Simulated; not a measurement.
# PdPtF6, PBE: a self-consistent calculation at fixed positions

Program: an electronic-structure code (development build), plane waves with its own PAW datasets. The cell is strained, with displaced atoms. It was generated, and needn't be a real material.

## Input

Lengths are in Å, energies in eV and positions fractional. Keys for the starting density, mixing and convergence are left out.

```yaml
crystal:
  lattice:
    - [4.996679, 0.027815, -0.078095]
    - [-2.474251, 4.440904, 0.097124]
    - [-0.090031, -2.906351, 4.83515]
  atoms:
    - { symbol: Pd, position: [0.989747, 0.994896, 0.990602] }
    - { symbol: Pt, position: [0.504382, 0.992394, 0.49225] }
    - { symbol: F, position: [0.274325, 0.17299, 0.755213] }
    - { symbol: F, position: [0.576461, 0.838246, 0.72412] }
    - { symbol: F, position: [0.891871, 0.445332, 0.725803] }
    - { symbol: F, position: [0.714623, 0.84652, 0.270531] }
    - { symbol: F, position: [0.41037, 0.123428, 0.243493] }
    - { symbol: F, position: [0.104785, 0.534225, 0.248352] }
kpoints:
  mp_grid: { grid: [4, 5, 4], shift: [0.0, 0.5, 0.0] }
magnetization:
  spin_polarized: false
scf:
  occupations: { method: fermi_dirac }
  lower_state_search: "off"
hamiltonian:
  pseudopotentials: { kind: paw }
  xc: pbe
basis:
  ecutwfc: 420
```

## Result

- Free energy: -24338.7725 eV per cell, -3042.3466 eV per atom (its zero depends on the PAW datasets)
- Energy extrapolated to zero smearing: -24338.6454 eV per cell
- Valence electrons: 78
- k-points at the start of the run: 42
- Spin: not polarised

Electrons near each atom are the smooth valence density's integral over a sphere (radii in Å: Pd 1.40, Pt 1.40, F 0.96). The spheres may overlap, only waves up to 11 Å⁻¹ are summed, and the values aren't ionic charges.

| Atom | Electrons |
|---|---|
| Pd 1 | 16.92 |
| Pt 2 | 17.75 |
| F 3 | 6.65 |
| F 4 | 6.73 |
| F 5 | 6.68 |
| F 6 | 6.78 |
| F 7 | 6.71 |
| F 8 | 6.67 |

Long-wave Fourier components of the smooth valence density, as the integral over the cell of the density times exp(-iG·r), in electrons:

| h k l | d, Å | Re | Im |
|---|---|---|---|
| 0 0 1 | 4.871 | -1.73 | 0.10 |
| 0 1 -1 | 4.229 | -3.61 | -0.38 |
| 1 -1 0 | 4.202 | -3.45 | 3.06 |
| 1 0 0 | 4.178 | -2.58 | 0.80 |
| 0 1 0 | 3.848 | 28.1 | 0.77 |
| 1 0 -1 | 3.779 | 27.4 | -3.10 |
| 1 -1 1 | 3.665 | 26.4 | 0.89 |
| 1 -1 -1 | 2.850 | 20.8 | -4.30 |
| 0 1 -2 | 2.789 | 19.1 | -2.25 |
| 1 0 1 | 2.785 | 19.3 | -0.22 |
| 1 1 -1 | 2.565 | 5.56 | -0.16 |
| 1 -2 1 | 2.539 | 6.35 | 0.48 |
| 2 -1 0 | 2.497 | 2.75 | -0.61 |
| 0 1 1 | 2.473 | 4.53 | -2.32 |

This state isn't known to be the ground state.
